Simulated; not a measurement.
# In4Ca2As4, PBE: a self-consistent calculation at fixed positions

Program: an electronic-structure code (development build), plane waves with its own PAW datasets. The cell is a crystal's, with a point defect. It was generated, and needn't be a real material.

## Input

Lengths are in Å, energies in eV and positions fractional. Keys for the starting density, mixing and convergence are left out.

```yaml
crystal:
  lattice:
    - [4.253867, 0.034162, -0.001782]
    - [-2.097349, 3.5882, 0.039151]
    - [-0.007615, 0.188786, 17.676042]
  atoms:
    - { symbol: In, position: [0.343482, 0.651805, 0.16448] }
    - { symbol: In, position: [0.71713, 0.376713, 0.671953] }
    - { symbol: Ca, position: [0.310434, 0.660921, 0.326063] }
    - { symbol: In, position: [0.660157, 0.339242, 0.829609] }
    - { symbol: As, position: [0.306707, 0.653209, 0.610412] }
    - { symbol: As, position: [0.661611, 0.302133, 0.085212] }
    - { symbol: As, position: [0.314318, 0.701358, 0.903921] }
    - { symbol: As, position: [0.657077, 0.35684, 0.403042] }
    - { symbol: In, position: [0.976581, 0.954752, 0.006717] }
    - { symbol: Ca, position: [0.010625, 0.982934, 0.508923] }
kpoints:
  mp_grid: { grid: [5, 5, 1], shift: [0.0, 0.5, 0.5] }
magnetization:
  spin_polarized: false
scf:
  occupations: { method: fermi_dirac, width: 0.0776 }
  lower_state_search: "off"
hamiltonian:
  pseudopotentials: { kind: paw }
  xc: pbe
basis:
  ecutwfc: 420
```

## Result

- Free energy: -45452.9559 eV per cell, -4545.2956 eV per atom (its zero depends on the PAW datasets)
- Energy extrapolated to zero smearing: -45452.9173 eV per cell
- Valence electrons: 132
- k-points at the start of the run: 13
- Spin: not polarised

Electrons near each atom are the smooth valence density's integral over a sphere (radii in Å: In 1.40, Ca 1.40, As 1.40). The spheres may overlap, only waves up to 11 Å⁻¹ are summed, and the values aren't ionic charges.

| Atom | Electrons |
|---|---|
| In 1 | 11.47 |
| In 2 | 11.55 |
| Ca 3 | 8.57 |
| In 4 | 11.45 |
| As 5 | 14.22 |
| As 6 | 14.10 |
| As 7 | 14.02 |
| As 8 | 14.16 |
| In 9 | 11.38 |
| Ca 10 | 8.44 |

Long-wave Fourier components of the smooth valence density, as the integral over the cell of the density times exp(-iG·r), in electrons:

| h k l | d, Å | Re | Im |
|---|---|---|---|
| 0 0 1 | 17.673 | 6.48 | 4.65 |
| 0 0 2 | 8.836 | 16.3 | -4.71 |
| 0 0 3 | 5.891 | 6.21 | -3.05 |
| 0 0 4 | 4.418 | -35.6 | -0.14 |
| 1 0 0 | 3.690 | -19.5 | 1.54 |
| 1 -1 0 | 3.638 | -26.3 | -7.10 |
| 1 0 1 | 3.619 | -3.67 | 2.59 |
| 1 0 -1 | 3.605 | 1.31 | -1.78 |
| 0 1 0 | 3.604 | -25.2 | 2.69 |
| 1 -1 -1 | 3.571 | -6.74 | 6.26 |
| 1 -1 1 | 3.555 | 1.74 | -3.02 |
| 0 1 1 | 3.546 | 6.72 | -0.29 |
| 0 0 5 | 3.535 | 2.27 | -9.30 |
| 0 1 -1 | 3.517 | 6.17 | 4.21 |

This state isn't known to be the ground state.
